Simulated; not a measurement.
# Ce2, r2SCAN: a self-consistent calculation at fixed positions

Program: an electronic-structure code (development build), plane waves with its own PAW datasets. The cell is a known structure type with other elements put in, then strained and with its atoms displaced. It was generated, and needn't be a real material.

## Input

Lengths are in Å, energies in eV and positions fractional. Keys for the starting density, mixing and convergence are left out.

```yaml
crystal:
  lattice:
    - [1.956338, 3.346428, -0.029566]
    - [-1.847498, 3.283589, -0.043182]
    - [0.021418, -0.066066, 6.102185]
  atoms:
    - { symbol: Ce, position: [0.358363, 0.352177, 0.239092] }
    - { symbol: Ce, position: [0.560078, 0.748409, 0.758215] }
kpoints:
  mp_grid: { grid: [5, 6, 3], shift: [0.0, 0.0, 0.0] }
magnetization:
  spin_polarized: false
scf:
  occupations: { method: cold, width: 0.0856 }
  lower_state_search: standard
hamiltonian:
  pseudopotentials: { kind: paw }
  xc: r2scan
basis:
  ecutwfc: 500
```

## Result

- Free energy: -13178.4152 eV per cell, -6589.2076 eV per atom (its zero depends on the PAW datasets)
- Energy extrapolated to zero smearing: -13178.4130 eV per cell
- Valence electrons: 24
- k-points at the start of the run: 46
- Spin: not polarised

Electrons near each atom are the smooth valence density's integral over a sphere (radii in Å: Ce 1.40). The spheres may overlap, only waves up to 11 Å⁻¹ are summed, and the values aren't ionic charges.

| Atom | Electrons |
|---|---|
| Ce 1 | 9.27 |
| Ce 2 | 9.27 |

Long-wave Fourier components of the smooth valence density, as its integral over the cell times exp(-iG·r), in electrons:

| h k l | d, Å | Re | Im |
|---|---|---|---|
| 0 0 1 | 6.101 | 1.13 | 0.01 |
| 1 0 0 | 3.346 | -8.30 | -2.17 |
| 1 1 0 | 3.313 | -3.19 | 0.19 |
| 0 1 0 | 3.252 | -3.12 | 1.02 |
| 0 0 2 | 3.050 | -9.06 | -0.15 |
| 1 0 -1 | 2.939 | 4.48 | 1.13 |
| 1 1 -1 | 2.939 | -8.32 | 0.57 |
| 1 0 1 | 2.928 | -5.28 | -1.43 |
| 0 1 -1 | 2.890 | 7.33 | -2.47 |
| 1 1 1 | 2.885 | 7.75 | -0.40 |
| 0 1 1 | 2.849 | -7.49 | 2.38 |
| 1 1 -2 | 2.269 | 0.98 | -0.08 |
| 1 0 -2 | 2.259 | 4.18 | 1.02 |
| 1 0 2 | 2.249 | 3.47 | 0.97 |

This state isn't known to be the ground state.
